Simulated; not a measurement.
# Ag2K2F8, PBE: a self-consistent calculation at fixed positions

Program: an electronic-structure code (development build), plane waves with its own PAW datasets. The cell is disordered. It was generated, and needn't be a real material.

## Input

Lengths are in Å, energies in eV and positions fractional. Keys for the starting density, mixing and convergence are left out.

```yaml
crystal:
  lattice:
    - [6.587493, -0.457229, 0.676022]
    - [-0.771958, 4.495687, 0.377877]
    - [-0.293572, -1.128359, 6.522215]
  atoms:
    - { symbol: Ag, position: [0.657706, 0.362173, 0.569849] }
    - { symbol: Ag, position: [0.834321, 0.798056, 0.9027] }
    - { symbol: K, position: [0.076072, 0.591941, 0.272819] }
    - { symbol: K, position: [0.47513, 0.194232, 0.037725] }
    - { symbol: F, position: [0.562015, 0.818384, 0.69165] }
    - { symbol: F, position: [0.355434, 0.547586, 0.553033] }
    - { symbol: F, position: [0.875989, 0.302157, 0.82663] }
    - { symbol: F, position: [0.261179, 0.171317, 0.411535] }
    - { symbol: F, position: [0.319744, 0.602725, 0.821751] }
    - { symbol: F, position: [0.283953, 0.207165, 0.679832] }
    - { symbol: F, position: [0.872613, 0.913606, 0.557733] }
    - { symbol: F, position: [0.410058, 0.921991, 0.480496] }
kpoints:
  mp_grid: { grid: [3, 4, 3], shift: [0.5, 0.0, 0.5] }
magnetization:
  spin_polarized: false
scf:
  occupations: { method: fermi_dirac }
  lower_state_search: "off"
hamiltonian:
  pseudopotentials: { kind: paw }
  xc: pbe
basis:
  ecutwfc: 420
```

## Result

- Free energy: -24705.4086 eV per cell, -2058.7841 eV per atom (its zero depends on the PAW datasets)
- Energy extrapolated to zero smearing: -24705.2646 eV per cell
- Valence electrons: 112
- k-points at the start of the run: 19
- Spin: not polarised

Electrons near each atom are the smooth valence density's integral over a sphere (radii in Å: Ag 1.40, K 1.40, F 0.96). The spheres may overlap, only waves up to 11 Å⁻¹ are summed, and the values aren't ionic charges.

| Atom | Electrons |
|---|---|
| Ag 1 | 17.83 |
| Ag 2 | 17.82 |
| K 3 | 7.82 |
| K 4 | 7.82 |
| F 5 | 6.61 |
| F 6 | 6.57 |
| F 7 | 6.62 |
| F 8 | 6.61 |
| F 9 | 6.57 |
| F 10 | 6.55 |
| F 11 | 6.59 |
| F 12 | 6.56 |

Long-wave Fourier components of the smooth valence density, as its integral over the cell times exp(-iG·r), in electrons:

| h k l | d, Å | Re | Im |
|---|---|---|---|
| 0 0 1 | 6.596 | -19.3 | 32.5 |
| 1 0 0 | 6.457 | -12.5 | 8.52 |
| 1 0 1 | 4.738 | -0.41 | 1.72 |
| 1 0 -1 | 4.499 | 31.3 | 16.1 |
| 0 1 0 | 4.449 | -3.43 | 0.39 |
| 1 -1 0 | 4.116 | 8.51 | -9.04 |
| 0 1 -1 | 3.805 | 6.40 | 13.4 |
| 1 -1 1 | 3.648 | -5.26 | 15.3 |
| 0 1 1 | 3.582 | -0.66 | 10.1 |
| 1 -1 -1 | 3.355 | 12.1 | -7.50 |
| 1 1 0 | 3.333 | -5.46 | 12.8 |
| 0 0 2 | 3.298 | 14.9 | 1.96 |
| 2 0 0 | 3.228 | -12.9 | 21.7 |
| 1 1 -1 | 3.002 | -14.0 | 5.51 |

This state isn't known to be the ground state.
